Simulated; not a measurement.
# Ni4As4S4, r2SCAN: a self-consistent calculation at fixed positions

Program: an electronic-structure code (development build), plane waves with its own PAW datasets. The cell is a known structure type with other elements put in, then strained and with its atoms displaced. It was generated, and needn't be a real material.

## Input

Lengths are in Å, energies in eV and positions fractional. Keys for the starting density, mixing and convergence are left out.

```yaml
crystal:
  lattice:
    - [5.577154, 0.022287, -0.023191]
    - [0.022287, 5.608679, -0.00913]
    - [-0.023191, -0.00913, 5.559714]
  atoms:
    - { symbol: Ni, position: [0.999081, 0.01728, 0.000236] }
    - { symbol: Ni, position: [0.519, 0.022756, 0.482339] }
    - { symbol: Ni, position: [0.487266, 0.505375, 0.028194] }
    - { symbol: Ni, position: [0.997625, 0.498804, 0.501377] }
    - { symbol: As, position: [0.610782, 0.614109, 0.606136] }
    - { symbol: As, position: [0.889976, 0.378157, 0.123198] }
    - { symbol: As, position: [0.11777, 0.887062, 0.395321] }
    - { symbol: As, position: [0.396523, 0.103023, 0.902] }
    - { symbol: S, position: [0.401117, 0.378073, 0.384388] }
    - { symbol: S, position: [0.124167, 0.604404, 0.864847] }
    - { symbol: S, position: [0.892752, 0.091345, 0.602201] }
    - { symbol: S, position: [0.61519, 0.904595, 0.119777] }
kpoints:
  mp_grid: { grid: [3, 3, 3], shift: [0.0, 0.0, 0.5] }
magnetization:
  spin_polarized: false
scf:
  occupations: { method: fermi_dirac, width: 0.0537 }
  lower_state_search: "off"
hamiltonian:
  pseudopotentials: { kind: paw }
  xc: r2scan
basis:
  ecutwfc: 500
```

## Result

- Free energy: -46465.6323 eV per cell, -3872.1360 eV per atom (its zero depends on the PAW datasets)
- Energy extrapolated to zero smearing: -46465.6075 eV per cell
- Valence electrons: 156
- k-points at the start of the run: 14
- Spin: not polarised

Electrons near each atom are the smooth valence density's integral over a sphere (radii in Å: Ni 1.38, As 1.40, S 1.32). The spheres may overlap, only waves up to 11 Å⁻¹ are summed, and the values aren't ionic charges.

| Atom | Electrons |
|---|---|
| Ni 1 | 18.07 |
| Ni 2 | 18.29 |
| Ni 3 | 18.07 |
| Ni 4 | 18.13 |
| As 5 | 14.31 |
| As 6 | 14.31 |
| As 7 | 14.47 |
| As 8 | 14.46 |
| S 9 | 5.76 |
| S 10 | 5.52 |
| S 11 | 5.75 |
| S 12 | 5.79 |

Long-wave Fourier components of the smooth valence density, as the integral over the cell of the density times exp(-iG·r), in electrons:

| h k l | d, Å | Re | Im |
|---|---|---|---|
| 0 1 0 | 5.609 | 1.51 | -3.82 |
| 1 0 0 | 5.577 | -0.84 | 0.96 |
| 0 0 1 | 5.559 | -1.47 | -6.07 |
| 1 1 0 | 3.970 | 1.10 | -12.6 |
| 0 1 -1 | 3.955 | 4.25 | -16.5 |
| 1 0 -1 | 3.954 | -1.83 | 7.00 |
| 0 1 1 | 3.942 | -0.90 | -15.3 |
| 1 -1 0 | 3.939 | -1.63 | -11.7 |
| 1 0 1 | 3.921 | -0.57 | -13.8 |
| 1 1 -1 | 3.244 | 32.3 | 5.30 |
| 1 -1 -1 | 3.220 | 31.7 | -2.93 |
| 1 1 1 | 3.219 | 30.7 | -12.1 |
| 1 -1 1 | 3.209 | 31.4 | 11.7 |
| 0 2 0 | 2.804 | 60.1 | -6.83 |

This state isn't known to be the ground state. Spin polarisation was switched off, and a magnetic state may lie much lower.
